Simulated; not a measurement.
# PbTe, r2SCAN: a self-consistent calculation at fixed positions

Program: an electronic-structure code (development build), plane waves with its own PAW datasets. The cell is a known structure type with other elements put in, at an estimated volume. It was generated, and needn't be a real material.

## Input

Lengths are in Å, energies in eV and positions fractional. Keys for the starting density, mixing and convergence are left out.

```yaml
crystal:
  lattice:
    - [0.0, 3.211274, 3.211274]
    - [3.211274, 0.0, 3.211274]
    - [3.211274, 3.211274, 0.0]
  atoms:
    - { symbol: Pb, position: [0.0, 0.0, 0.0] }
    - { symbol: Te, position: [0.5, 0.5, 0.5] }
kpoints:
  mp_grid: { grid: [5, 5, 5], shift: [0.0, 0.0, 0.0] }
magnetization:
  spin_polarized: false
scf:
  occupations: { method: fermi_dirac }
  lower_state_search: "off"
hamiltonian:
  pseudopotentials: { kind: paw }
  xc: r2scan
basis:
  ecutwfc: 500
```

## Result

- Free energy: -18916.6602 eV per cell, -9458.3301 eV per atom (its zero depends on the PAW datasets)
- Energy extrapolated to zero smearing: -18916.6601 eV per cell
- Valence electrons: 30
- k-points at the start of the run: 10
- Spin: not polarised

Electrons near each atom are the smooth valence density's integral over a sphere (radii in Å: Pb 1.40, Te 1.40). The spheres may overlap, only waves up to 11 Å⁻¹ are summed, and the values aren't ionic charges.

| Atom | Electrons |
|---|---|
| Pb 1 | 11.88 |
| Te 2 | 14.14 |

Long-wave Fourier components of the smooth valence density, as its integral over the cell times exp(-iG·r), in electrons:

| h k l | d, Å | Re | Im |
|---|---|---|---|
| 0 0 1 | 3.708 | -2.11 | 0.00 |
| 0 1 0 | 3.708 | -2.11 | 0.00 |
| 1 0 0 | 3.708 | -2.11 | 0.00 |
| 1 1 1 | 3.708 | -2.11 | 0.00 |
| 0 1 1 | 3.211 | 17.9 | 0.00 |
| 1 0 1 | 3.211 | 17.9 | 0.00 |
| 1 1 0 | 3.211 | 17.9 | 0.00 |
| 0 1 -1 | 2.271 | 12.3 | 0.00 |
| 1 0 -1 | 2.271 | 12.3 | 0.00 |
| 1 1 2 | 2.271 | 12.3 | 0.00 |
| 1 2 1 | 2.271 | 12.3 | 0.00 |
| 1 -1 0 | 2.271 | 12.3 | 0.00 |
| 2 1 1 | 2.271 | 12.3 | 0.00 |
| 0 1 2 | 1.937 | -1.61 | 0.00 |

This state isn't known to be the ground state.
